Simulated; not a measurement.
# O12Cu4Li4, PBE +U: a self-consistent calculation at fixed positions

Program: an electronic-structure code (development build), plane waves with its own PAW datasets. The cell is a known structure type with other elements put in, at an estimated volume. It was generated, and needn't be a real material.

## Input

Lengths are in Å, energies in eV and positions fractional. Keys for the starting density, mixing and convergence are left out.

```yaml
crystal:
  lattice:
    - [5.07728138, -2.93136949, 4.44656921]
    - [-2.53864069, 4.39705928, 0.0]
    - [5.07728138, 2.93136949, -4.44656921]
  atoms:
    - { symbol: O, position: [0.1871, 0.4999, 0.9372] }
    - { symbol: O, position: [0.6871, 0.4999, 0.4372] }
    - { symbol: O, position: [0.49995, 0.8743, 0.25005] }
    - { symbol: O, position: [0.99995, 0.8743, 0.75005] }
    - { symbol: O, position: [0.31275, 0.1256, 0.06285] }
    - { symbol: O, position: [0.81275, 0.1256, 0.56285] }
    - { symbol: O, position: [0.49995, 0.1256, 0.75005] }
    - { symbol: O, position: [0.99995, 0.1256, 0.25005] }
    - { symbol: O, position: [0.31275, 0.4999, 0.56285] }
    - { symbol: O, position: [0.81275, 0.4999, 0.06285] }
    - { symbol: O, position: [0.1871, 0.8743, 0.4372] }
    - { symbol: O, position: [0.6871, 0.8743, 0.9372] }
    - { symbol: Cu, position: [0.0, 0.0, 0.0] }
    - { symbol: Cu, position: [0.5, 0.0, 0.5] }
    - { symbol: Cu, position: [0.0, 0.0, 0.5] }
    - { symbol: Cu, position: [0.5, 0.0, 0.0] }
    - { symbol: Li, position: [0.0, 0.5, 0.25] }
    - { symbol: Li, position: [0.5, 0.5, 0.75] }
    - { symbol: Li, position: [0.0, 0.5, 0.75] }
    - { symbol: Li, position: [0.5, 0.5, 0.25] }
kpoints:
  mp_grid: { grid: [4, 5, 3], shift: [0.5, 0.0, 0.5] }
magnetization:
  spin_polarized: true
scf:
  occupations: { method: fermi_dirac }
hamiltonian:
  pseudopotentials: { kind: paw }
  xc: pbe
  hubbard:
    projectors: all-electron-ortho-atomic
    sites: [{ species: Cu, l: d, u: 3.75, j: 0.52 }]
basis:
  ecutwfc: 420
```

## Result

- Free energy: -34103.4981 eV per cell, -1705.1749 eV per atom (its zero depends on the PAW datasets)
- Energy extrapolated to zero smearing: -34103.2857 eV per cell
- Valence electrons: 160
- k-points at the start of the run: 30
- Spin: collinear
- Total spin moment of the cell: about 7.8 μB

Electrons near each atom are the smooth valence density's integral over a sphere (radii in Å: O 0.95, Cu 1.40, Li 1.40). The spheres may overlap, only waves up to 11 Å⁻¹ are summed, and the values aren't ionic charges. The spin moments are the program's own, from other spheres that don't overlap.

| Atom | Electrons | Spin moment, μB |
|---|---|---|
| O 1 | 5.47 | 0.50 |
| O 2 | 5.47 | 0.50 |
| O 3 | 5.47 | 0.49 |
| O 4 | 5.47 | 0.49 |
| O 5 | 5.47 | 0.50 |
| O 6 | 5.47 | 0.50 |
| O 7 | 5.47 | 0.49 |
| O 8 | 5.47 | 0.49 |
| O 9 | 5.47 | 0.50 |
| O 10 | 5.47 | 0.50 |
| O 11 | 5.47 | 0.50 |
| O 12 | 5.47 | 0.50 |
| Cu 13 | 19.47 | 0.26 |
| Cu 14 | 19.47 | 0.26 |
| Cu 15 | 19.47 | 0.26 |
| Cu 16 | 19.47 | 0.26 |
| Li 17 | 3.67 | 0.00 |
| Li 18 | 3.67 | 0.00 |
| Li 19 | 3.67 | 0.00 |
| Li 20 | 3.67 | 0.00 |

Long-wave Fourier components of the smooth valence density, as its integral over the cell times exp(-iG·r), in electrons:

| h k l | d, Å | Re | Im |
|---|---|---|---|
| 0 1 0 | 3.671 | 61.6 | 0.00 |
| 2 -1 0 | 3.671 | 61.6 | 0.00 |
| 0 0 2 | 3.671 | 61.6 | 0.00 |
| 2 0 0 | 2.657 | 54.7 | -0.01 |
| 0 1 -2 | 2.657 | 54.7 | -0.01 |
| 2 -1 -2 | 2.657 | 54.7 | -0.01 |
| 2 -2 0 | 2.539 | 37.7 | 0.00 |
| 2 -1 2 | 2.539 | 37.7 | 0.00 |
| 0 1 2 | 2.539 | 37.7 | 0.00 |
| 2 0 -2 | 2.223 | 1.69 | -0.05 |
| 1 -2 1 | 2.205 | 32.3 | -0.02 |
| 3 -2 -1 | 2.205 | -32.3 | -0.02 |
| 1 1 1 | 2.205 | -32.3 | -0.02 |
| 3 -1 1 | 2.205 | 32.3 | 0.02 |

This state isn't known to be the ground state.
